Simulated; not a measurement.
# Fe2Yb2Ge2, r2SCAN: a self-consistent calculation at fixed positions

Program: an electronic-structure code (development build), plane waves with its own PAW datasets. The cell is strained, with displaced atoms. It was generated, and needn't be a real material.

## Input

Lengths are in Å, energies in eV and positions fractional. Keys for the starting density, mixing and convergence are left out.

```yaml
crystal:
  lattice:
    - [-0.031199, 4.012968, 0.042926]
    - [5.311795, -2.048867, 0.120427]
    - [-1.36454, 1.957626, -5.493368]
  atoms:
    - { symbol: Fe, position: [0.200635, 0.78217, 0.399642] }
    - { symbol: Fe, position: [0.788504, 0.186806, 0.575472] }
    - { symbol: Yb, position: [0.411263, 0.625263, 0.755809] }
    - { symbol: Yb, position: [0.534269, 0.353992, 0.240255] }
    - { symbol: Ge, position: [0.174188, 0.10398, 0.790794] }
    - { symbol: Ge, position: [0.809239, 0.903978, 0.222924] }
kpoints:
  mp_grid: { grid: [5, 4, 4], shift: [0.5, 0.0, 0.5] }
magnetization:
  spin_polarized: false
scf:
  occupations: { method: methfessel_paxton, width: 0.1671 }
  lower_state_search: standard
hamiltonian:
  pseudopotentials: { kind: paw }
  xc: r2scan
basis:
  ecutwfc: 500
```

## Result

- Free energy: -45188.3550 eV per cell, -7531.3925 eV per atom (its zero depends on the PAW datasets)
- Energy extrapolated to zero smearing: -45188.3825 eV per cell
- Valence electrons: 108
- k-points at the start of the run: 40
- Spin: not polarised

Electrons near each atom are the smooth valence density's integral over a sphere (radii in Å: Fe 1.40, Yb 1.40, Ge 1.40). The spheres may overlap, only waves up to 11 Å⁻¹ are summed, and the values aren't ionic charges.

| Atom | Electrons |
|---|---|
| Fe 1 | 15.72 |
| Fe 2 | 15.88 |
| Yb 3 | 22.06 |
| Yb 4 | 22.08 |
| Ge 5 | 13.15 |
| Ge 6 | 13.35 |

Long-wave Fourier components of the smooth valence density, as its integral over the cell times exp(-iG·r), in electrons:

| h k l | d, Å | Re | Im |
|---|---|---|---|
| 0 0 1 | 5.476 | -17.2 | -2.12 |
| 0 1 0 | 5.110 | 0.79 | -1.47 |
| 0 1 -1 | 4.352 | -1.59 | 0.92 |
| 1 -1 1 | 3.644 | -8.24 | -3.34 |
| 1 0 0 | 3.643 | -17.5 | -5.07 |
| 1 -1 0 | 3.476 | 8.91 | 3.99 |
| 1 0 1 | 3.395 | 13.8 | 0.26 |
| 0 1 1 | 3.324 | -5.91 | -2.09 |
| 1 0 -1 | 2.767 | -21.9 | -3.78 |
| 0 0 2 | 2.738 | -38.0 | 2.20 |
| 0 1 -2 | 2.732 | 25.8 | -1.49 |
| 1 -1 2 | 2.726 | -21.3 | -1.36 |
| 1 -2 1 | 2.668 | 50.0 | -0.22 |
| 1 1 0 | 2.630 | 43.5 | 8.97 |

This state isn't known to be the ground state.
